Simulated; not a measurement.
# Ga2Ge2Li2TaF3, r2SCAN: a self-consistent calculation at fixed positions

Program: an electronic-structure code (development build), plane waves with its own PAW datasets. The cell is a stack of two films. It was generated, and needn't be a real material.

## Input

Lengths are in Å, energies in eV and positions fractional. Keys for the starting density, mixing and convergence are left out.

```yaml
crystal:
  lattice:
    - [4.036502, -0.011879, -0.045798]
    - [-1.032281, -3.698278, 0.015935]
    - [-0.129395, -0.012439, 11.025623]
  atoms:
    - { symbol: Ga, position: [0.325256, 0.455372, 0.543166] }
    - { symbol: Ga, position: [0.015017, 0.718051, 0.24421] }
    - { symbol: Ge, position: [0.357955, 0.469089, 0.1608] }
    - { symbol: Ge, position: [0.977987, 0.780605, 0.483823] }
    - { symbol: Li, position: [0.668675, 0.077613, 0.03713] }
    - { symbol: Li, position: [0.706212, 0.136974, 0.34747] }
    - { symbol: Ta, position: [0.758626, 0.762034, 0.681149] }
    - { symbol: F, position: [0.789694, 0.823855, 0.888411] }
    - { symbol: F, position: [0.816847, 0.30982, 0.708132] }
    - { symbol: F, position: [0.293319, 0.823338, 0.693086] }
kpoints:
  mp_grid: { grid: [5, 5, 2], shift: [0.5, 0.5, 0.0] }
magnetization:
  spin_polarized: false
scf:
  occupations: { method: fermi_dirac, width: 0.0125 }
  lower_state_search: "off"
hamiltonian:
  pseudopotentials: { kind: paw }
  xc: r2scan
basis:
  ecutwfc: 500
```

## Result

- Free energy: -28969.9692 eV per cell, -2896.9969 eV per atom (its zero depends on the PAW datasets)
- Energy extrapolated to zero smearing: -28969.9683 eV per cell
- Valence electrons: 94
- k-points at the start of the run: 26
- Spin: not polarised

Electrons near each atom are the smooth valence density's integral over a sphere (radii in Å: Ga 1.40, Ge 1.40, Li 1.40, Ta 1.40, F 0.96). The spheres may overlap, only waves up to 11 Å⁻¹ are summed, and the values aren't ionic charges.

| Atom | Electrons |
|---|---|
| Ga 1 | 12.54 |
| Ga 2 | 12.32 |
| Ge 3 | 13.14 |
| Ge 4 | 13.57 |
| Li 5 | 2.59 |
| Li 6 | 2.80 |
| Ta 7 | 11.87 |
| F 8 | 6.69 |
| F 9 | 6.89 |
| F 10 | 6.86 |

Long-wave Fourier components of the smooth valence density, as its integral over the cell times exp(-iG·r), in electrons:

| h k l | d, Å | Re | Im |
|---|---|---|---|
| 0 0 1 | 11.023 | -20.8 | 3.54 |
| 0 0 2 | 5.512 | -9.44 | -22.9 |
| 1 0 0 | 3.890 | 10.8 | 0.54 |
| 0 1 0 | 3.701 | -13.4 | 26.4 |
| 1 0 -1 | 3.694 | 5.10 | 8.56 |
| 0 0 3 | 3.675 | -11.6 | 7.48 |
| 1 0 1 | 3.644 | -23.4 | 1.09 |
| 0 1 1 | 3.511 | 2.14 | 1.01 |
| 0 1 -1 | 3.506 | 5.66 | -17.2 |
| 1 0 -2 | 3.211 | 11.9 | -14.8 |
| 1 0 2 | 3.147 | -15.6 | 5.74 |
| 1 -1 0 | 3.129 | 12.8 | -2.80 |
| 0 1 2 | 3.076 | -1.23 | 12.0 |
| 0 1 -2 | 3.069 | 3.86 | -19.6 |

This state isn't known to be the ground state.
